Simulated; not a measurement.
# CuY, r2SCAN: a self-consistent calculation at fixed positions

Program: an electronic-structure code (development build), plane waves with its own PAW datasets. The cell is a known structure type with other elements put in, at an estimated volume. It was generated, and needn't be a real material.

## Input

Lengths are in Å, energies in eV and positions fractional. Keys for the starting density, mixing and convergence are left out.

```yaml
crystal:
  lattice:
    - [0.0, 2.526062, 2.526062]
    - [2.526062, 0.0, 2.526062]
    - [2.526062, 2.526062, 0.0]
  atoms:
    - { symbol: Cu, position: [0.0, 0.0, 0.0] }
    - { symbol: "Y", position: [0.5, 0.5, 0.5] }
kpoints:
  mp_grid: { grid: [6, 6, 6], shift: [0.0, 0.0, 0.0] }
magnetization:
  spin_polarized: false
scf:
  occupations: { method: fermi_dirac }
  lower_state_search: "off"
hamiltonian:
  pseudopotentials: { kind: paw }
  xc: r2scan
basis:
  ecutwfc: 500
```

## Result

- Free energy: -10489.2885 eV per cell, -5244.6443 eV per atom (its zero depends on the PAW datasets)
- Energy extrapolated to zero smearing: -10489.2581 eV per cell
- Valence electrons: 30
- k-points at the start of the run: 16
- Spin: not polarised

Electrons near each atom are the smooth valence density's integral over a sphere (radii in Å: Cu 1.40, Y 1.40). The spheres may overlap, only waves up to 11 Å⁻¹ are summed, and the values aren't ionic charges.

| Atom | Electrons |
|---|---|
| Cu 1 | 19.11 |
| Y 2 | 9.38 |

Long-wave Fourier components of the smooth valence density, as its integral over the cell times exp(-iG·r), in electrons:

| h k l | d, Å | Re | Im |
|---|---|---|---|
| 0 0 1 | 2.917 | 9.27 | 0.00 |
| 0 1 0 | 2.917 | 9.27 | 0.00 |
| 1 0 0 | 2.917 | 9.27 | 0.00 |
| 1 1 1 | 2.917 | 9.27 | 0.00 |
| 0 1 1 | 2.526 | 17.5 | 0.00 |
| 1 0 1 | 2.526 | 17.5 | 0.00 |
| 1 1 0 | 2.526 | 17.5 | 0.00 |
| 0 1 -1 | 1.786 | 12.5 | 0.00 |
| 1 0 -1 | 1.786 | 12.5 | 0.00 |
| 1 1 2 | 1.786 | 12.5 | 0.00 |
| 1 2 1 | 1.786 | 12.5 | 0.00 |
| 1 -1 0 | 1.786 | 12.5 | 0.00 |
| 2 1 1 | 1.786 | 12.5 | 0.00 |
| 0 1 2 | 1.523 | 7.36 | 0.00 |

This state isn't known to be the ground state.
